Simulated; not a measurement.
# Zr2Ga2, a composed functional: a self-consistent calculation at fixed positions

Program: an electronic-structure code (development build), plane waves with its own PAW datasets. The cell is a known structure type with other elements put in, at an estimated volume. It was generated, and needn't be a real material.

## Input

Lengths are in Å, energies in eV and positions fractional. Keys for the starting density, mixing and convergence are left out.

```yaml
crystal:
  lattice:
    - [3.93226, 0.0, 0.0]
    - [1.96613, -4.988652, 0.0]
    - [0.0, 0.0, -3.808094]
  atoms:
    - { symbol: Zr, position: [0.138, 0.724, 0.75] }
    - { symbol: Zr, position: [0.862, 0.276, 0.25] }
    - { symbol: Ga, position: [0.417, 0.166, 0.75] }
    - { symbol: Ga, position: [0.583, 0.834, 0.25] }
kpoints:
  mp_grid: { grid: [5, 4, 5], shift: [0.5, 0.5, 0.5] }
magnetization:
  spin_polarized: false
scf:
  occupations: { method: fermi_dirac }
  lower_state_search: "off"
hamiltonian:
  pseudopotentials: { kind: paw }
  xc: { exchange: pbe, correlation: vwn5 }
basis:
  ecutwfc: 420
```

## Result

- Free energy: -16095.2247 eV per cell, -4023.8062 eV per atom (its zero depends on the PAW datasets)
- Energy extrapolated to zero smearing: -16095.1814 eV per cell
- Valence electrons: 50
- k-points at the start of the run: 30
- Spin: not polarised

Electrons near each atom are the smooth valence density's integral over a sphere (radii in Å: Zr 1.40, Ga 1.40). The spheres may overlap, only waves up to 11 Å⁻¹ are summed, and the values aren't ionic charges.

| Atom | Electrons |
|---|---|
| Zr 1 | 10.04 |
| Zr 2 | 10.04 |
| Ga 3 | 12.55 |
| Ga 4 | 12.55 |

Long-wave Fourier components of the smooth valence density, as the integral over the cell of the density times exp(-iG·r), in electrons:

| h k l | d, Å | Re | Im |
|---|---|---|---|
| 0 1 0 | 4.989 | 8.35 | 0.00 |
| 1 0 0 | 3.658 | -8.05 | 0.00 |
| 1 1 0 | 3.658 | -8.05 | 0.00 |
| 0 1 1 | 3.027 | 4.16 | 0.00 |
| 0 1 -1 | 3.027 | -4.16 | 0.00 |
| 1 0 1 | 2.638 | 16.1 | 0.00 |
| 1 0 -1 | 2.638 | -16.1 | 0.00 |
| 1 1 1 | 2.638 | -16.1 | 0.00 |
| 1 1 -1 | 2.638 | 16.1 | 0.00 |
| 1 2 0 | 2.539 | -8.15 | 0.00 |
| 1 -1 0 | 2.539 | -8.15 | 0.00 |
| 0 2 0 | 2.494 | -16.8 | 0.00 |
| 1 2 1 | 2.113 | -18.1 | 0.00 |
| 1 2 -1 | 2.113 | 18.1 | 0.00 |

This state isn't known to be the ground state.
